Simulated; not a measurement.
# SnCs2I6, HSE06: a self-consistent calculation at fixed positions

Program: an electronic-structure code (development build), plane waves with its own PAW datasets. The cell matches entry 1010053 of the Crystallography Open Database, at 0.996 times its volume per atom.

## Input

Lengths are in Å, energies in eV and positions fractional. Keys for the starting density, mixing and convergence are left out.

```yaml
crystal:
  lattice:
    - [0.0, 5.807368, 5.807368]
    - [5.807368, 0.0, 5.807368]
    - [5.807368, 5.807368, 0.0]
  atoms:
    - { symbol: Sn, position: [0.0, 0.0, 0.0] }
    - { symbol: Cs, position: [0.25, 0.25, 0.25] }
    - { symbol: Cs, position: [0.75, 0.75, 0.75] }
    - { symbol: I, position: [0.755, 0.245, 0.245] }
    - { symbol: I, position: [0.245, 0.755, 0.245] }
    - { symbol: I, position: [0.245, 0.755, 0.755] }
    - { symbol: I, position: [0.755, 0.245, 0.755] }
    - { symbol: I, position: [0.245, 0.245, 0.755] }
    - { symbol: I, position: [0.755, 0.755, 0.245] }
kpoints:
  mp_grid: { grid: [2, 2, 2], shift: [0, 0, 0] }
magnetization:
  spin_polarized: false
scf:
  occupations: { method: fermi_dirac }
hamiltonian:
  pseudopotentials: { kind: paw }
  xc: hse06
basis:
  ecutwfc: 420
```

## Result

The hybrid ran on the mesh above. Its free energy and density were then corrected to a 3×3×3 mesh, by adding the change that a PBE run showed between the two meshes.

- Free energy: -62493.9567 eV per cell, -6943.7730 eV per atom (its zero depends on the PAW datasets)
- Valence electrons: 134
- k-points at the start of the run: 3
- Spin: not polarised

Electrons near each atom are the smooth valence density's integral over a sphere (radii in Å: Sn 1.40, Cs 1.40, I 1.40). The spheres may overlap, only waves up to 11 Å⁻¹ are summed, and the values aren't ionic charges.

| Atom | Electrons |
|---|---|
| Sn 1 | 12.08 |
| Cs 2 | 6.69 |
| Cs 3 | 6.69 |
| I 4 | 15.13 |
| I 5 | 15.13 |
| I 6 | 15.13 |
| I 7 | 15.13 |
| I 8 | 15.13 |
| I 9 | 15.13 |

Long-wave Fourier components of the smooth valence density, as its integral over the cell times exp(-iG·r), in electrons:

| h k l | d, Å | Re | Im |
|---|---|---|---|
| 0 0 1 | 6.706 | 15.0 | 0.00 |
| 0 1 0 | 6.706 | 15.0 | 0.00 |
| 1 0 0 | 6.706 | 15.0 | 0.00 |
| 1 1 1 | 6.706 | 15.0 | 0.00 |
| 0 1 1 | 5.807 | 27.9 | 0.00 |
| 1 0 1 | 5.807 | 27.9 | 0.00 |
| 1 1 0 | 5.807 | 27.9 | 0.00 |
| 0 1 -1 | 4.106 | -5.79 | 0.00 |
| 1 0 -1 | 4.106 | -5.79 | 0.00 |
| 1 1 2 | 4.106 | -5.79 | 0.00 |
| 1 2 1 | 4.106 | -5.79 | 0.00 |
| 1 -1 0 | 4.106 | -5.79 | 0.00 |
| 2 1 1 | 4.106 | -5.79 | 0.00 |
| 0 1 2 | 3.502 | 8.35 | 0.00 |

This state isn't known to be the ground state.
